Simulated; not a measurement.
# N4Al8C3, PBE: a self-consistent calculation at fixed positions

Program: an electronic-structure code (development build), plane waves with its own PAW datasets. The cell matches entry 1536212 of the Crystallography Open Database, at 1.006 times its volume per atom.

## Input

Lengths are in Å, energies in eV and positions fractional. Keys for the starting density, mixing and convergence are left out.

```yaml
crystal:
  lattice:
    - [3.217916, 0.0, 0.0]
    - [-1.608958, 2.7868, 0.0]
    - [0.0, -1.857863, 18.3962]
  atoms:
    - { symbol: "N", position: [0.0992, 0.1984, 0.2976] }
    - { symbol: "N", position: [0.9008, 0.8016, 0.7024] }
    - { symbol: Al, position: [0.1502, 0.3004, 0.4506] }
    - { symbol: Al, position: [0.8498, 0.6996, 0.5494] }
    - { symbol: "N", position: [0.7212, 0.4424, 0.1636] }
    - { symbol: "N", position: [0.2788, 0.5576, 0.8364] }
    - { symbol: Al, position: [0.776, 0.552, 0.328] }
    - { symbol: Al, position: [0.224, 0.448, 0.672] }
    - { symbol: C, position: [0.8117, 0.6234, 0.4351] }
    - { symbol: C, position: [0.1883, 0.3766, 0.5649] }
    - { symbol: Al, position: [0.6851, 0.3702, 0.0553] }
    - { symbol: Al, position: [0.3149, 0.6298, 0.9447] }
    - { symbol: Al, position: [0.0634, 0.1268, 0.1902] }
    - { symbol: Al, position: [0.9366, 0.8732, 0.8098] }
    - { symbol: C, position: [0.0, 0.0, 0.0] }
kpoints:
  mp_grid: { grid: [6, 6, 1], shift: [0.0, 0.0, 0.0] }
magnetization:
  spin_polarized: false
scf:
  occupations: { method: fermi_dirac }
  lower_state_search: "off"
hamiltonian:
  pseudopotentials: { kind: paw }
  xc: pbe
basis:
  ecutwfc: 420
```

## Result

- Free energy: -6598.0805 eV per cell, -439.8720 eV per atom (its zero depends on the PAW datasets)
- Energy extrapolated to zero smearing: -6598.0368 eV per cell
- Valence electrons: 56
- k-points at the start of the run: 13
- Spin: not polarised

Electrons near each atom are the smooth valence density's integral over a sphere (radii in Å: N 1.02, Al 1.40, C 1.06). The spheres may overlap, only waves up to 11 Å⁻¹ are summed, and the values aren't ionic charges.

| Atom | Electrons |
|---|---|
| N 1 | 5.07 |
| N 2 | 5.07 |
| Al 3 | 3.51 |
| Al 4 | 3.51 |
| N 5 | 5.06 |
| N 6 | 5.06 |
| Al 7 | 3.11 |
| Al 8 | 3.11 |
| C 9 | 4.26 |
| C 10 | 4.26 |
| Al 11 | 2.66 |
| Al 12 | 2.66 |
| Al 13 | 3.12 |
| Al 14 | 3.12 |
| C 15 | 3.96 |

Long-wave Fourier components of the smooth valence density, as its integral over the cell times exp(-iG·r), in electrons:

| h k l | d, Å | Re | Im |
|---|---|---|---|
| 0 0 1 | 18.396 | -1.88 | 0.00 |
| 0 0 2 | 9.198 | -1.87 | 0.00 |
| 0 0 3 | 6.132 | -0.84 | 0.00 |
| 0 0 4 | 4.599 | 1.83 | 0.00 |
| 0 0 5 | 3.679 | 1.33 | 0.00 |
| 0 0 6 | 3.066 | 8.00 | 0.00 |
| 0 1 -1 | 2.783 | 9.26 | 0.00 |
| 1 0 0 | 2.783 | 9.26 | 0.00 |
| 1 -1 0 | 2.783 | 9.26 | 0.00 |
| 0 1 0 | 2.773 | -6.09 | 0.00 |
| 1 0 -1 | 2.773 | -6.09 | 0.00 |
| 1 -1 1 | 2.773 | -6.09 | 0.00 |
| 0 1 -2 | 2.732 | 1.90 | 0.00 |
| 1 0 1 | 2.732 | 1.90 | 0.00 |

This state isn't known to be the ground state.
